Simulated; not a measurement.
# CeP, PBE: a self-consistent calculation at fixed positions

Program: an electronic-structure code (development build), plane waves with its own PAW datasets. The cell is a known structure type with other elements put in, then strained and with its atoms displaced. It was generated, and needn't be a real material.

## Input

Lengths are in Å, energies in eV and positions fractional. Keys for the starting density, mixing and convergence are left out.

```yaml
crystal:
  lattice:
    - [0.033763, 2.978471, 3.046174]
    - [2.807072, 0.122946, 2.956991]
    - [2.928799, 3.011015, 0.001219]
  atoms:
    - { symbol: Ce, position: [0.956356, 0.058525, 0.980615] }
    - { symbol: P, position: [0.49245, 0.487579, 0.537066] }
kpoints:
  mp_grid: { grid: [5, 6, 5], shift: [0.5, 0.5, 0.0] }
magnetization:
  spin_polarized: false
scf:
  occupations: { method: fermi_dirac }
  lower_state_search: "off"
hamiltonian:
  pseudopotentials: { kind: paw }
  xc: pbe
basis:
  ecutwfc: 420
```

## Result

- Free energy: -7334.1159 eV per cell, -3667.0580 eV per atom (its zero depends on the PAW datasets)
- Energy extrapolated to zero smearing: -7334.0173 eV per cell
- Valence electrons: 17
- k-points at the start of the run: 75
- Spin: not polarised

Electrons near each atom are the smooth valence density's integral over a sphere (radii in Å: Ce 1.40, P 1.39). The spheres may overlap, only waves up to 11 Å⁻¹ are summed, and the values aren't ionic charges.

| Atom | Electrons |
|---|---|
| Ce 1 | 9.34 |
| P 2 | 4.62 |

Long-wave Fourier components of the smooth valence density, as the integral over the cell of the density times exp(-iG·r), in electrons:

| h k l | d, Å | Re | Im |
|---|---|---|---|
| 0 0 1 | 3.440 | 3.23 | 1.26 |
| 1 1 1 | 3.439 | 3.21 | 0.43 |
| 1 0 0 | 3.382 | 2.94 | 1.39 |
| 0 1 0 | 3.250 | 2.67 | -2.06 |
| 1 1 0 | 2.999 | 6.37 | -0.18 |
| 1 0 1 | 2.929 | 5.70 | 1.32 |
| 0 1 1 | 2.847 | 5.57 | -1.25 |
| 2 1 1 | 2.129 | 2.34 | 0.54 |
| 1 1 2 | 2.099 | 2.21 | 0.13 |
| 1 0 -1 | 2.098 | 2.25 | 0.40 |
| 0 1 -1 | 2.063 | 1.90 | -0.68 |
| 1 2 1 | 2.033 | 1.88 | -0.55 |
| 1 -1 0 | 1.988 | 1.44 | 0.86 |
| 2 1 0 | 1.818 | 0.85 | 0.18 |

This state isn't known to be the ground state. Spin polarisation was switched off, and a magnetic state may lie much lower.
